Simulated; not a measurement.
# Cu2La2Se2O2, r2SCAN: a self-consistent calculation at fixed positions

Program: an electronic-structure code (development build), plane waves with its own PAW datasets. The cell is strained, with displaced atoms. It was generated, and needn't be a real material.

## Input

Lengths are in Å, energies in eV and positions fractional. Keys for the starting density, mixing and convergence are left out.

```yaml
crystal:
  lattice:
    - [3.992034, 0.073331, 0.067371]
    - [0.073331, 3.99779, 0.034004]
    - [0.145729, 0.073553, 8.871453]
  atoms:
    - { symbol: Cu, position: [0.25538, 0.722146, 0.500736] }
    - { symbol: Cu, position: [0.754541, 0.246851, 0.502079] }
    - { symbol: La, position: [0.255629, 0.248089, 0.135931] }
    - { symbol: La, position: [0.755409, 0.748786, 0.862815] }
    - { symbol: Se, position: [0.269641, 0.23275, 0.666292] }
    - { symbol: Se, position: [0.750556, 0.757292, 0.32837] }
    - { symbol: O, position: [0.262634, 0.726857, 0.003684] }
    - { symbol: O, position: [0.766551, 0.251181, 0.989166] }
kpoints:
  mp_grid: { grid: [5, 5, 2], shift: [0.5, 0.0, 0.5] }
magnetization:
  spin_polarized: true
scf:
  occupations: { method: fermi_dirac }
hamiltonian:
  pseudopotentials: { kind: paw }
  xc: r2scan
basis:
  ecutwfc: 500
```

## Result

- Free energy: -37897.5663 eV per cell, -4737.1958 eV per atom (its zero depends on the PAW datasets)
- Energy extrapolated to zero smearing: -37897.5663 eV per cell
- Valence electrons: 104
- k-points at the start of the run: 25
- Spin: collinear, with every site's spin moment under 0.01 μB

Electrons near each atom are the smooth valence density's integral over a sphere (radii in Å: Cu 1.40, La 1.40, Se 1.40, O 0.95). The spheres may overlap, only waves up to 11 Å⁻¹ are summed, and the values aren't ionic charges.

| Atom | Electrons |
|---|---|
| Cu 1 | 18.56 |
| Cu 2 | 18.57 |
| La 3 | 8.33 |
| La 4 | 8.36 |
| Se 5 | 15.27 |
| Se 6 | 15.24 |
| O 7 | 5.79 |
| O 8 | 5.79 |

Long-wave Fourier components of the smooth valence density, as its integral over the cell times exp(-iG·r), in electrons:

| h k l | d, Å | Re | Im |
|---|---|---|---|
| 0 0 1 | 8.867 | -27.3 | 0.39 |
| 0 0 2 | 4.433 | 28.2 | -0.58 |
| 0 1 0 | 3.995 | -1.31 | -0.23 |
| 1 0 0 | 3.988 | -1.48 | 0.10 |
| 1 0 1 | 3.683 | 13.6 | -0.75 |
| 0 1 1 | 3.664 | 14.6 | 1.07 |
| 0 1 -1 | 3.621 | -13.1 | -0.08 |
| 1 0 -1 | 3.594 | -11.7 | 1.27 |
| 1 0 2 | 3.015 | -26.6 | 0.77 |
| 0 1 2 | 2.992 | -29.7 | -1.59 |
| 0 0 3 | 2.956 | -5.08 | 2.40 |
| 0 1 -2 | 2.945 | 21.6 | -0.29 |
| 1 0 -2 | 2.918 | 27.0 | -2.28 |
| 1 1 0 | 2.875 | 8.70 | 2.57 |

This state isn't known to be the ground state.
